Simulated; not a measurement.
# Ag2Ir4Fe2, r2SCAN: a self-consistent calculation at fixed positions

Program: an electronic-structure code (development build), plane waves with its own PAW datasets. The cell is a known structure type with other elements put in, at an estimated volume. It was generated, and needn't be a real material.

## Input

Lengths are in Å, energies in eV and positions fractional. Keys for the starting density, mixing and convergence are left out.

```yaml
crystal:
  lattice:
    - [0.0, 5.272821, 0.0]
    - [5.272821, 0.0, 0.0]
    - [2.63641, 2.63641, -4.797708]
  atoms:
    - { symbol: Ag, position: [0.0, 0.0, 0.0] }
    - { symbol: Ag, position: [0.75, 0.25, 0.5] }
    - { symbol: Ir, position: [0.375, 0.415, 0.75] }
    - { symbol: Ir, position: [0.585, 0.125, 0.25] }
    - { symbol: Ir, position: [0.875, 0.835, 0.75] }
    - { symbol: Ir, position: [0.165, 0.625, 0.25] }
    - { symbol: Fe, position: [0.5, 0.5, 0.0] }
    - { symbol: Fe, position: [0.25, 0.75, 0.5] }
kpoints:
  mp_grid: { grid: [4, 4, 4], shift: [0.0, 0.0, 0.5] }
magnetization:
  spin_polarized: false
scf:
  occupations: { method: fermi_dirac }
  lower_state_search: "off"
hamiltonian:
  pseudopotentials: { kind: paw }
  xc: r2scan
basis:
  ecutwfc: 500
```

## Result

- Free energy: -71958.7271 eV per cell, -8994.8409 eV per atom (its zero depends on the PAW datasets)
- Energy extrapolated to zero smearing: -71958.5913 eV per cell
- Valence electrons: 138
- k-points at the start of the run: 11
- Spin: not polarised

Electrons near each atom are the smooth valence density's integral over a sphere (radii in Å: Ag 1.40, Ir 1.40, Fe 1.40). The spheres may overlap, only waves up to 11 Å⁻¹ are summed, and the values aren't ionic charges.

| Atom | Electrons |
|---|---|
| Ag 1 | 18.88 |
| Ag 2 | 18.88 |
| Ir 3 | 16.58 |
| Ir 4 | 16.58 |
| Ir 5 | 16.58 |
| Ir 6 | 16.58 |
| Fe 7 | 17.79 |
| Fe 8 | 17.79 |

Long-wave Fourier components of the smooth valence density, as its integral over the cell times exp(-iG·r), in electrons:

| h k l | d, Å | Re | Im |
|---|---|---|---|
| 0 1 0 | 4.621 | -2.69 | 2.69 |
| 1 0 0 | 4.621 | -2.69 | -2.69 |
| 0 1 1 | 4.621 | -2.69 | -2.69 |
| 1 0 1 | 4.621 | -2.69 | 2.69 |
| 1 1 0 | 2.944 | 47.4 | 37.7 |
| 1 -1 1 | 2.944 | 47.4 | 37.7 |
| 1 -1 -1 | 2.944 | 47.4 | -37.7 |
| 1 1 2 | 2.944 | 47.4 | -37.7 |
| 0 1 -1 | 2.735 | 4.17 | 4.17 |
| 1 0 -1 | 2.735 | 4.17 | -4.17 |
| 0 1 2 | 2.735 | 4.17 | -4.17 |
| 1 0 2 | 2.735 | 4.17 | 4.17 |
| 0 2 1 | 2.636 | 11.3 | 0.00 |
| 2 0 1 | 2.636 | 11.3 | 0.00 |

This state isn't known to be the ground state.
